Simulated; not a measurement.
# RhCe, PBE +U: a self-consistent calculation at fixed positions

Program: an electronic-structure code (development build), plane waves with its own PAW datasets. The cell is a known structure type with other elements put in, at an estimated volume. It was generated, and needn't be a real material.

## Input

Lengths are in Å, energies in eV and positions fractional. Keys for the starting density, mixing and convergence are left out.

```yaml
crystal:
  lattice:
    - [3.58692838, 0.0, 0.0]
    - [0.0, 3.58692838, 0.0]
    - [0.0, 0.0, 3.58692838]
  atoms:
    - { symbol: Rh, position: [0.5, 0.5, 0.5], spin: 1.0 }
    - { symbol: Ce, position: [0.0, 0.0, 0.0], spin: -1.0 }
kpoints:
  mp_grid: { grid: [5, 5, 5], shift: [0.5, 0.5, 0.5] }
magnetization:
  spin_polarized: true
scf:
  occupations: { method: methfessel_paxton, width: 0.0446 }
hamiltonian:
  pseudopotentials: { kind: paw }
  xc: pbe
  hubbard:
    projectors: all-electron-ortho-atomic
    sites:
      - { species: Ce, l: f, u_eff: 5.38 }
      - { species: Rh, l: d, u_eff: 1.52 }
basis:
  ecutwfc: 420
```

## Result

- Free energy: -12977.7813 eV per cell, -6488.8907 eV per atom (its zero depends on the PAW datasets)
- Energy extrapolated to zero smearing: -12977.7809 eV per cell
- Valence electrons: 29
- k-points at the start of the run: 63 (the crystal's symmetry wasn't imposed)
- Spin: collinear
- Total spin moment of the cell: about -0.9 μB

Electrons near each atom are the smooth valence density's integral over a sphere (radii in Å: Rh 1.40, Ce 1.40). The spheres may overlap, only waves up to 11 Å⁻¹ are summed, and the values aren't ionic charges. The spin moments are the program's own, from other spheres that don't overlap.

| Atom | Electrons | Spin moment, μB |
|---|---|---|
| Rh 1 | 16.21 | 0.25 |
| Ce 2 | 9.36 | -1.02 |

Long-wave Fourier components of the smooth valence density, as the integral over the cell of the density times exp(-iG·r), in electrons:

| h k l | d, Å | Re | Im |
|---|---|---|---|
| 0 0 1 | 3.587 | -6.37 | 0.00 |
| 0 1 0 | 3.587 | -6.37 | 0.00 |
| 1 0 0 | 3.587 | -6.37 | 0.00 |
| 0 1 1 | 2.536 | 12.4 | 0.00 |
| 0 1 -1 | 2.536 | 12.4 | 0.00 |
| 1 0 1 | 2.536 | 12.4 | 0.00 |
| 1 0 -1 | 2.536 | 12.4 | 0.00 |
| 1 1 0 | 2.536 | 12.4 | 0.00 |
| 1 -1 0 | 2.536 | 12.4 | 0.00 |
| 1 1 1 | 2.071 | -5.14 | 0.00 |
| 1 1 -1 | 2.071 | -5.17 | 0.00 |
| 1 -1 1 | 2.071 | -5.17 | 0.00 |
| 1 -1 -1 | 2.071 | -5.17 | 0.00 |
| 0 0 2 | 1.794 | 6.34 | 0.00 |

This state isn't known to be the ground state. An open f shell has many self-consistent states, and a run often ends in a higher one.
